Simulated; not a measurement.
# SnO4Ca2, PBE: a self-consistent calculation at fixed positions

Program: an electronic-structure code (development build), plane waves with its own PAW datasets. The cell is a known structure type with other elements put in, then strained and with its atoms displaced. It was generated, and needn't be a real material.

## Input

Lengths are in Å, energies in eV and positions fractional. Keys for the starting density, mixing and convergence are left out.

```yaml
crystal:
  lattice:
    - [0.018655, 3.922744, 0.028224]
    - [3.886293, 0.018655, -0.012555]
    - [1.972631, 1.925388, -6.320155]
  atoms:
    - { symbol: Sn, position: [0.983073, 0.995952, 0.000638] }
    - { symbol: O, position: [0.171252, 0.174037, 0.670346] }
    - { symbol: O, position: [0.84201, 0.843323, 0.322477] }
    - { symbol: O, position: [0.99271, 0.498836, 0.002013] }
    - { symbol: O, position: [0.506079, 0.991129, 0.999075] }
    - { symbol: Ca, position: [0.348658, 0.349395, 0.297754] }
    - { symbol: Ca, position: [0.649791, 0.647227, 0.703077] }
kpoints:
  mp_grid: { grid: [5, 5, 3], shift: [0.0, 0.0, 0.5] }
magnetization:
  spin_polarized: false
scf:
  occupations: { method: cold, width: 0.0222 }
  lower_state_search: "off"
hamiltonian:
  pseudopotentials: { kind: paw }
  xc: pbe
basis:
  ecutwfc: 420
```

## Result

- Free energy: -11933.4610 eV per cell, -1704.7801 eV per atom (its zero depends on the PAW datasets)
- Energy extrapolated to zero smearing: -11933.4610 eV per cell
- Valence electrons: 58
- k-points at the start of the run: 38
- Spin: not polarised

Electrons near each atom are the smooth valence density's integral over a sphere (radii in Å: Sn 1.40, O 0.95, Ca 1.40). The spheres may overlap, only waves up to 11 Å⁻¹ are summed, and the values aren't ionic charges.

| Atom | Electrons |
|---|---|
| Sn 1 | 13.35 |
| O 2 | 5.64 |
| O 3 | 5.65 |
| O 4 | 5.84 |
| O 5 | 5.84 |
| Ca 6 | 8.39 |
| Ca 7 | 8.37 |

Long-wave Fourier components of the smooth valence density, as the integral over the cell of the density times exp(-iG·r), in electrons:

| h k l | d, Å | Re | Im |
|---|---|---|---|
| 0 0 1 | 6.327 | 13.2 | -0.20 |
| 1 0 0 | 3.762 | 6.94 | 1.18 |
| 1 0 1 | 3.731 | 6.84 | 1.18 |
| 0 1 1 | 3.722 | 7.02 | 0.31 |
| 0 1 0 | 3.708 | 6.78 | 0.11 |
| 0 0 2 | 3.164 | 2.68 | -0.32 |
| 1 0 -1 | 2.893 | 9.17 | 1.98 |
| 0 1 2 | 2.867 | 9.09 | 0.66 |
| 1 0 2 | 2.852 | 8.98 | 0.94 |
| 0 1 -1 | 2.849 | 9.06 | 1.18 |
| 1 1 1 | 2.774 | 18.0 | 0.19 |
| 1 -1 0 | 2.747 | 17.9 | 0.90 |
| 1 1 0 | 2.546 | -7.97 | 0.96 |
| 1 1 2 | 2.535 | -7.36 | 0.77 |

This state isn't known to be the ground state.
